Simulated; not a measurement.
# Al2O8P2, PBE: a self-consistent calculation at fixed positions

Program: an electronic-structure code (development build), plane waves with its own PAW datasets. The cell is strained, with displaced atoms. It was generated, and needn't be a real material.

## Input

Lengths are in Å, energies in eV and positions fractional. Keys for the starting density, mixing and convergence are left out.

```yaml
crystal:
  lattice:
    - [3.615084, 3.528833, 0.010189]
    - [3.629556, -3.543309, 0.044727]
    - [-0.054253, 0.034131, -6.743981]
  atoms:
    - { symbol: Al, position: [0.196424, 0.795363, 0.757907] }
    - { symbol: Al, position: [0.811029, 0.208361, 0.256463] }
    - { symbol: O, position: [0.237498, 0.12985, 0.83266] }
    - { symbol: O, position: [0.74682, 0.886392, 0.344349] }
    - { symbol: O, position: [0.15523, 0.243354, 0.177109] }
    - { symbol: O, position: [0.880296, 0.743083, 0.662442] }
    - { symbol: P, position: [0.286564, 0.288536, 0.996403] }
    - { symbol: P, position: [0.714598, 0.705519, 0.485866] }
    - { symbol: O, position: [0.592088, 0.272182, 0.056399] }
    - { symbol: O, position: [0.423385, 0.724561, 0.556801] }
    - { symbol: O, position: [0.2642, 0.578475, 0.951031] }
    - { symbol: O, position: [0.735874, 0.423446, 0.447492] }
kpoints:
  mp_grid: { grid: [4, 4, 3], shift: [0.5, 0.0, 0.5] }
magnetization:
  spin_polarized: false
scf:
  occupations: { method: fermi_dirac }
  lower_state_search: "off"
hamiltonian:
  pseudopotentials: { kind: paw }
  xc: pbe
basis:
  ecutwfc: 420
```

## Result

- Free energy: -7133.8946 eV per cell, -594.4912 eV per atom (its zero depends on the PAW datasets)
- Energy extrapolated to zero smearing: -7133.8946 eV per cell
- Valence electrons: 64
- k-points at the start of the run: 24
- Spin: not polarised

Electrons near each atom are the smooth valence density's integral over a sphere (radii in Å: Al 1.40, O 0.95, P 1.39). The spheres may overlap, only waves up to 11 Å⁻¹ are summed, and the values aren't ionic charges.

| Atom | Electrons |
|---|---|
| Al 1 | 4.15 |
| Al 2 | 4.10 |
| O 3 | 6.16 |
| O 4 | 6.20 |
| O 5 | 6.10 |
| O 6 | 6.09 |
| P 7 | 11.30 |
| P 8 | 11.77 |
| O 9 | 5.94 |
| O 10 | 5.98 |
| O 11 | 6.03 |
| O 12 | 6.11 |

Long-wave Fourier components of the smooth valence density, as its integral over the cell times exp(-iG·r), in electrons:

| h k l | d, Å | Re | Im |
|---|---|---|---|
| 0 0 1 | 6.743 | -0.77 | -0.34 |
| 0 1 0 | 5.070 | -4.45 | -0.36 |
| 1 0 0 | 5.050 | -3.62 | -0.33 |
| 0 1 -1 | 4.088 | 9.77 | -18.3 |
| 1 0 -1 | 4.050 | -9.25 | -20.0 |
| 1 0 1 | 4.035 | 8.77 | -17.9 |
| 0 1 1 | 4.018 | -9.75 | -19.0 |
| 1 1 0 | 3.622 | -4.77 | 0.19 |
| 1 -1 0 | 3.536 | 9.75 | -0.35 |
| 0 0 2 | 3.372 | 8.25 | 0.40 |
| 1 1 -1 | 3.212 | 0.10 | 8.98 |
| 1 1 1 | 3.170 | 1.08 | 9.60 |
| 1 -1 1 | 3.144 | 5.30 | -0.54 |
| 1 -1 -1 | 3.119 | -5.73 | -0.17 |

This state isn't known to be the ground state.
